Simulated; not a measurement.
# Tb2Mn2Pb2, a composed functional: a self-consistent calculation at fixed positions

Program: an electronic-structure code (development build), plane waves with its own PAW datasets. The cell is a known structure type with other elements put in, then strained and with its atoms displaced. It was generated, and needn't be a real material.

## Input

Lengths are in Å, energies in eV and positions fractional. Keys for the starting density, mixing and convergence are left out.

```yaml
crystal:
  lattice:
    - [4.184292, -0.007448, -0.013214]
    - [-0.007448, 4.368937, -0.023759]
    - [-0.023519, -0.042288, 7.908318]
  atoms:
    - { symbol: Tb, position: [0.995623, 0.507089, 0.654423] }
    - { symbol: Tb, position: [0.482149, 0.031675, 0.33392] }
    - { symbol: Mn, position: [0.989018, 0.000863, 0.019499] }
    - { symbol: Mn, position: [0.506213, 0.523803, 0.994184] }
    - { symbol: Pb, position: [0.964697, 0.504231, 0.210048] }
    - { symbol: Pb, position: [0.550122, 0.00154, 0.821525] }
kpoints:
  mp_grid: { grid: [4, 4, 3], shift: [0.5, 0.0, 0.0] }
magnetization:
  spin_polarized: false
scf:
  occupations: { method: fermi_dirac }
  lower_state_search: "off"
hamiltonian:
  pseudopotentials: { kind: paw }
  xc: { exchange: pbe, correlation: lda }
basis:
  ecutwfc: 420
```

## Result

- Free energy: -51883.2501 eV per cell, -8647.2083 eV per atom (its zero depends on the PAW datasets)
- Energy extrapolated to zero smearing: -51882.7018 eV per cell
- Valence electrons: 96
- k-points at the start of the run: 24
- Spin: not polarised

Electrons near each atom are the smooth valence density's integral over a sphere (radii in Å: Tb 1.40, Mn 1.40, Pb 1.40). The spheres may overlap, only waves up to 11 Å⁻¹ are summed, and the values aren't ionic charges.

| Atom | Electrons |
|---|---|
| Tb 1 | 16.85 |
| Tb 2 | 16.89 |
| Mn 3 | 14.57 |
| Mn 4 | 14.52 |
| Pb 5 | 12.41 |
| Pb 6 | 12.45 |

Long-wave Fourier components of the smooth valence density, as its integral over the cell times exp(-iG·r), in electrons:

| h k l | d, Å | Re | Im |
|---|---|---|---|
| 0 0 1 | 7.908 | 18.3 | -2.77 |
| 0 1 0 | 4.369 | -0.12 | -0.27 |
| 1 0 0 | 4.184 | 0.31 | 5.44 |
| 0 0 2 | 3.954 | -2.72 | 0.00 |
| 0 1 -1 | 3.842 | 5.38 | 9.99 |
| 0 1 1 | 3.807 | 0.17 | -4.48 |
| 1 0 -1 | 3.708 | -0.40 | -0.73 |
| 1 0 1 | 3.689 | -4.65 | 7.75 |
| 1 -1 0 | 3.027 | -16.7 | -2.08 |
| 1 1 0 | 3.017 | -17.3 | 0.86 |
| 0 1 -2 | 2.947 | -2.21 | -24.2 |
| 0 1 2 | 2.916 | 2.73 | 28.6 |
| 1 0 -2 | 2.883 | -1.26 | 31.1 |
| 1 0 2 | 2.865 | -0.13 | -33.2 |

This state isn't known to be the ground state.
